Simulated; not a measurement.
# Ga8Tb2, PBE: a self-consistent calculation at fixed positions

Program: an electronic-structure code (development build), plane waves with its own PAW datasets. The cell is a known structure type with other elements put in, at an estimated volume. It was generated, and needn't be a real material.

## Input

Lengths are in Å, energies in eV and positions fractional. Keys for the starting density, mixing and convergence are left out.

```yaml
crystal:
  lattice:
    - [0.0, 6.44391574, 0.0]
    - [4.48717847, 0.0, 0.0]
    - [2.24358873, 3.22195838, -7.00378854]
  atoms:
    - { symbol: Ga, position: [0.144, 0.894, 0.212], spin: 0.0 }
    - { symbol: Ga, position: [0.856, 0.106, 0.788], spin: 0.0 }
    - { symbol: Ga, position: [0.272, 0.3, 0.4], spin: 0.0 }
    - { symbol: Ga, position: [0.828, 0.3, 0.4], spin: 0.0 }
    - { symbol: Ga, position: [0.728, 0.7, 0.6], spin: 0.0 }
    - { symbol: Ga, position: [0.172, 0.7, 0.6], spin: 0.0 }
    - { symbol: Tb, position: [0.364, 0.114, 0.772], spin: 6.0 }
    - { symbol: Tb, position: [0.636, 0.886, 0.228], spin: -6.0 }
    - { symbol: Ga, position: [0.5, 0.5, 0.0], spin: 0.0 }
    - { symbol: Ga, position: [0.0, 0.5, 0.0], spin: 0.0 }
kpoints:
  mp_grid: { grid: [3, 4, 3], shift: [0.0, 0.0, 0.5] }
magnetization:
  spin_polarized: true
scf:
  occupations: { method: fermi_dirac, width: 0.095 }
hamiltonian:
  pseudopotentials: { kind: paw }
  xc: pbe
basis:
  ecutwfc: 420
```

## Result

- Free energy: -50156.0345 eV per cell, -5015.6035 eV per atom (its zero depends on the PAW datasets)
- Energy extrapolated to zero smearing: -50155.8340 eV per cell
- Valence electrons: 142
- k-points at the start of the run: 19 (the crystal's symmetry wasn't imposed)
- Spin: collinear
- Total spin moment of the cell: about 0.0 μB

Electrons near each atom are the smooth valence density's integral over a sphere (radii in Å: Ga 1.40, Tb 1.40). The spheres may overlap, only waves up to 11 Å⁻¹ are summed, and the values aren't ionic charges. The spin moments are the program's own, from other spheres that don't overlap.

| Atom | Electrons | Spin moment, μB |
|---|---|---|
| Ga 1 | 11.86 | 0.00 |
| Ga 2 | 11.86 | 0.00 |
| Ga 3 | 12.01 | 0.00 |
| Ga 4 | 12.01 | 0.00 |
| Ga 5 | 12.01 | 0.00 |
| Ga 6 | 12.01 | 0.00 |
| Tb 7 | 16.83 | 5.83 |
| Tb 8 | 16.83 | -5.83 |
| Ga 9 | 11.86 | 0.00 |
| Ga 10 | 11.86 | 0.00 |

Long-wave Fourier components of the smooth valence density, as its integral over the cell times exp(-iG·r), in electrons:

| h k l | d, Å | Re | Im |
|---|---|---|---|
| 0 0 1 | 7.004 | -4.47 | 0.00 |
| 1 0 1 | 5.854 | -0.76 | 0.00 |
| 1 0 0 | 5.854 | 0.76 | 0.00 |
| 0 1 0 | 4.273 | 3.95 | 0.00 |
| 0 1 1 | 4.273 | 3.95 | 0.00 |
| 1 0 2 | 3.781 | 8.23 | 0.00 |
| 1 0 -1 | 3.781 | -8.23 | 0.00 |
| 0 0 2 | 3.502 | -10.3 | 0.00 |
| 1 -1 1 | 3.259 | 9.67 | 0.00 |
| 1 1 0 | 3.259 | -9.67 | 0.00 |
| 1 1 2 | 3.259 | 9.67 | 0.00 |
| 1 -1 -1 | 3.259 | -9.67 | 0.00 |
| 0 1 -1 | 3.235 | -9.38 | 0.00 |
| 0 1 2 | 3.235 | -9.37 | 0.00 |

This state isn't known to be the ground state. An open f shell has many self-consistent states, and a run often ends in a higher one.
